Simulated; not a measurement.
# Au2Sr2Sb2, PBE: a self-consistent calculation at fixed positions

Program: an electronic-structure code (development build), plane waves with its own PAW datasets. The cell is strained, with displaced atoms. It was generated, and needn't be a real material.

## Input

Lengths are in Å, energies in eV and positions fractional. Keys for the starting density, mixing and convergence are left out.

```yaml
crystal:
  lattice:
    - [2.330849, 4.111498, -0.040405]
    - [-2.476845, 4.195789, -0.04502]
    - [0.008591, -0.0918, 8.842234]
  atoms:
    - { symbol: Au, position: [0.981357, 0.030918, 0.998301] }
    - { symbol: Au, position: [0.002493, 0.01185, 0.510437] }
    - { symbol: Sr, position: [0.35358, 0.315711, 0.238844] }
    - { symbol: Sr, position: [0.690261, 0.672812, 0.742006] }
    - { symbol: Sb, position: [0.331642, 0.325381, 0.760912] }
    - { symbol: Sb, position: [0.644343, 0.684537, 0.250376] }
kpoints:
  mp_grid: { grid: [5, 4, 2], shift: [0.5, 0.0, 0.0] }
magnetization:
  spin_polarized: false
scf:
  occupations: { method: fermi_dirac }
  lower_state_search: "off"
hamiltonian:
  pseudopotentials: { kind: paw }
  xc: pbe
basis:
  ecutwfc: 420
```

## Result

- Free energy: -46354.7168 eV per cell, -7725.7861 eV per atom (its zero depends on the PAW datasets)
- Energy extrapolated to zero smearing: -46354.6751 eV per cell
- Valence electrons: 88
- k-points at the start of the run: 22
- Spin: not polarised

Electrons near each atom are the smooth valence density's integral over a sphere (radii in Å: Au 1.40, Sr 1.40, Sb 1.40). The spheres may overlap, only waves up to 11 Å⁻¹ are summed, and the values aren't ionic charges.

| Atom | Electrons |
|---|---|
| Au 1 | 17.64 |
| Au 2 | 17.65 |
| Sr 3 | 8.27 |
| Sr 4 | 8.28 |
| Sb 5 | 13.22 |
| Sb 6 | 13.22 |

Long-wave Fourier components of the smooth valence density, as the integral over the cell of the density times exp(-iG·r), in electrons:

| h k l | d, Å | Re | Im |
|---|---|---|---|
| 0 0 1 | 8.841 | 1.14 | 1.34 |
| 0 0 2 | 4.420 | -6.13 | -1.65 |
| 0 1 0 | 4.224 | 14.2 | -3.84 |
| 1 1 0 | 4.151 | 10.6 | -2.22 |
| 1 0 0 | 4.097 | 10.8 | 1.41 |
| 0 1 -1 | 3.829 | -9.17 | -3.06 |
| 0 1 1 | 3.794 | 8.04 | -2.87 |
| 1 1 -1 | 3.788 | 8.07 | 2.10 |
| 1 0 -1 | 3.730 | -7.91 | -3.17 |
| 1 1 1 | 3.728 | -8.74 | 0.66 |
| 1 0 1 | 3.705 | 6.82 | 4.36 |
| 0 1 -2 | 3.072 | 34.6 | -1.99 |
| 1 1 -2 | 3.058 | 39.1 | -0.66 |
| 0 1 2 | 3.036 | 35.8 | -4.77 |

This state isn't known to be the ground state.
